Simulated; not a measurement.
# Fe2Ru2, PBE: a self-consistent calculation at fixed positions

Program: an electronic-structure code (development build), plane waves with its own PAW datasets. The cell is a slab in vacuum. It was generated, and needn't be a real material.

## Input

Lengths are in Å, energies in eV and positions fractional. Keys for the starting density, mixing and convergence are left out.

```yaml
crystal:
  lattice:
    - [2.981492, 0.0, 0.0]
    - [-0.148379, 2.997767, 0.0]
    - [0.0, 0.0, 18.104721]
  atoms:
    - { symbol: Fe, position: [0.970547, 0.876517, 0.051059] }
    - { symbol: Fe, position: [0.058511, 0.020693, 0.20686] }
    - { symbol: Ru, position: [0.500472, 0.505907, 0.140796] }
    - { symbol: Ru, position: [0.447042, 0.608378, 0.305968] }
kpoints:
  mp_grid: { grid: [6, 6, 1], shift: [0.5, 0.5, 0.0] }
magnetization:
  spin_polarized: false
scf:
  occupations: { method: fermi_dirac }
  lower_state_search: "off"
hamiltonian:
  pseudopotentials: { kind: paw }
  xc: pbe
basis:
  ecutwfc: 420
```

## Result

- Free energy: -20712.3518 eV per cell, -5178.0879 eV per atom (its zero depends on the PAW datasets)
- Energy extrapolated to zero smearing: -20712.1514 eV per cell
- Valence electrons: 64
- k-points at the start of the run: 18
- Spin: not polarised

Electrons near each atom are the smooth valence density's integral over a sphere (radii in Å: Fe 1.40, Ru 1.40). The spheres may overlap, only waves up to 11 Å⁻¹ are summed, and the values aren't ionic charges.

| Atom | Electrons |
|---|---|
| Fe 1 | 15.37 |
| Fe 2 | 16.11 |
| Ru 3 | 15.34 |
| Ru 4 | 14.75 |

Long-wave Fourier components of the smooth valence density, as its integral over the cell times exp(-iG·r), in electrons:

| h k l | d, Å | Re | Im |
|---|---|---|---|
| 0 0 1 | 18.105 | 23.8 | -47.2 |
| 0 0 2 | 9.052 | -15.3 | -22.1 |
| 0 0 3 | 6.035 | -2.50 | -1.58 |
| 0 0 4 | 4.526 | 0.67 | -8.63 |
| 0 0 5 | 3.621 | -2.45 | -2.62 |
| 0 0 6 | 3.018 | 6.86 | -5.83 |
| 0 1 0 | 2.998 | 2.39 | 12.9 |
| 1 0 0 | 2.978 | 3.21 | -5.13 |
| 0 1 1 | 2.958 | 14.1 | 6.13 |
| 0 1 -1 | 2.958 | 0.09 | 4.48 |
| 1 0 1 | 2.938 | 4.14 | 3.89 |
| 1 0 -1 | 2.938 | 16.5 | -0.02 |
| 0 1 2 | 2.846 | 4.67 | -3.08 |
| 0 1 -2 | 2.846 | 3.48 | 8.89 |

This state isn't known to be the ground state.
